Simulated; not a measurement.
# Pd5I2AlPt, RPBE +U: a self-consistent calculation at fixed positions

Program: an electronic-structure code (development build), plane waves with its own PAW datasets. The cell is a crystal's, with a point defect. It was generated, and needn't be a real material.

## Input

Lengths are in Å, energies in eV and positions fractional. Keys for the starting density, mixing and convergence are left out.

```yaml
crystal:
  lattice:
    - [-0.006673, 4.134944, -0.030746]
    - [4.293253, -0.006673, -0.079413]
    - [2.334954, 2.13834, -10.370597]
  atoms:
    - { symbol: Pd, position: [0.020847, 0.002869, 0.997909] }
    - { symbol: I, position: [0.197833, 0.187651, 0.636379] }
    - { symbol: I, position: [0.814318, 0.809691, 0.369047] }
    - { symbol: Pd, position: [0.57513, 0.090135, 0.819785] }
    - { symbol: Pd, position: [0.109917, 0.586499, 0.822953] }
    - { symbol: Pd, position: [0.430714, 0.900896, 0.170441] }
    - { symbol: Pd, position: [0.926392, 0.450129, 0.169101] }
    - { symbol: Al, position: [0.498682, 0.505239, 0.99483] }
    - { symbol: Pt, position: [0.370274, 0.468027, 0.395993] }
kpoints:
  mp_grid: { grid: [5, 4, 2], shift: [0.0, 0.0, 0.5] }
magnetization:
  spin_polarized: false
scf:
  occupations: { method: methfessel_paxton, width: 0.1396 }
  lower_state_search: "off"
hamiltonian:
  pseudopotentials: { kind: paw }
  xc: rpbe
  hubbard:
    projectors: all-electron-ortho-atomic
    sites: [{ species: Pd, l: d, u_eff: 3.62 }]
basis:
  ecutwfc: 420
```

## Result

- Free energy: -63020.1209 eV per cell, -7002.2357 eV per atom (its zero depends on the PAW datasets)
- Energy extrapolated to zero smearing: -63020.1203 eV per cell
- Valence electrons: 145
- k-points at the start of the run: 20
- Spin: not polarised

Electrons near each atom are the smooth valence density's integral over a sphere (radii in Å: Pd 1.40, I 1.40, Al 1.40, Pt 1.40). The spheres may overlap, only waves up to 11 Å⁻¹ are summed, and the values aren't ionic charges.

| Atom | Electrons |
|---|---|
| Pd 1 | 17.38 |
| I 2 | 15.14 |
| I 3 | 15.30 |
| Pd 4 | 17.31 |
| Pd 5 | 17.28 |
| Pd 6 | 17.36 |
| Pd 7 | 17.30 |
| Al 8 | 1.88 |
| Pt 9 | 17.26 |

Eigenvalues of the Hubbard occupation matrices (for one spin):

- Pd 1 4d: 0.94 0.94 0.95 0.96 0.99
- Pd 4 4d: 0.92 0.95 0.96 0.97 0.98
- Pd 5 4d: 0.93 0.95 0.96 0.97 0.98
- Pd 6 4d: 0.93 0.94 0.96 0.97 0.98
- Pd 7 4d: 0.94 0.95 0.96 0.97 0.98

Long-wave Fourier components of the smooth valence density, as its integral over the cell times exp(-iG·r), in electrons:

| h k l | d, Å | Re | Im |
|---|---|---|---|
| 0 0 1 | 10.309 | 16.5 | -8.85 |
| 0 0 2 | 5.155 | -17.7 | 13.0 |
| 0 1 1 | 4.232 | 35.8 | 13.8 |
| 0 1 0 | 4.170 | 6.89 | 0.79 |
| 1 0 1 | 4.065 | 27.6 | 8.66 |
| 1 0 0 | 4.042 | 10.5 | -14.2 |
| 0 1 2 | 3.702 | -7.17 | -12.5 |
| 0 1 -1 | 3.581 | -2.65 | -6.21 |
| 1 0 2 | 3.566 | 0.71 | -10.3 |
| 1 0 -1 | 3.520 | 0.42 | 0.90 |
| 0 0 3 | 3.437 | -14.5 | -15.7 |
| 0 1 3 | 3.030 | 23.6 | 5.16 |
| 1 -1 0 | 2.983 | -5.39 | 5.08 |
| 1 1 1 | 2.972 | -13.2 | -9.55 |

This state isn't known to be the ground state.
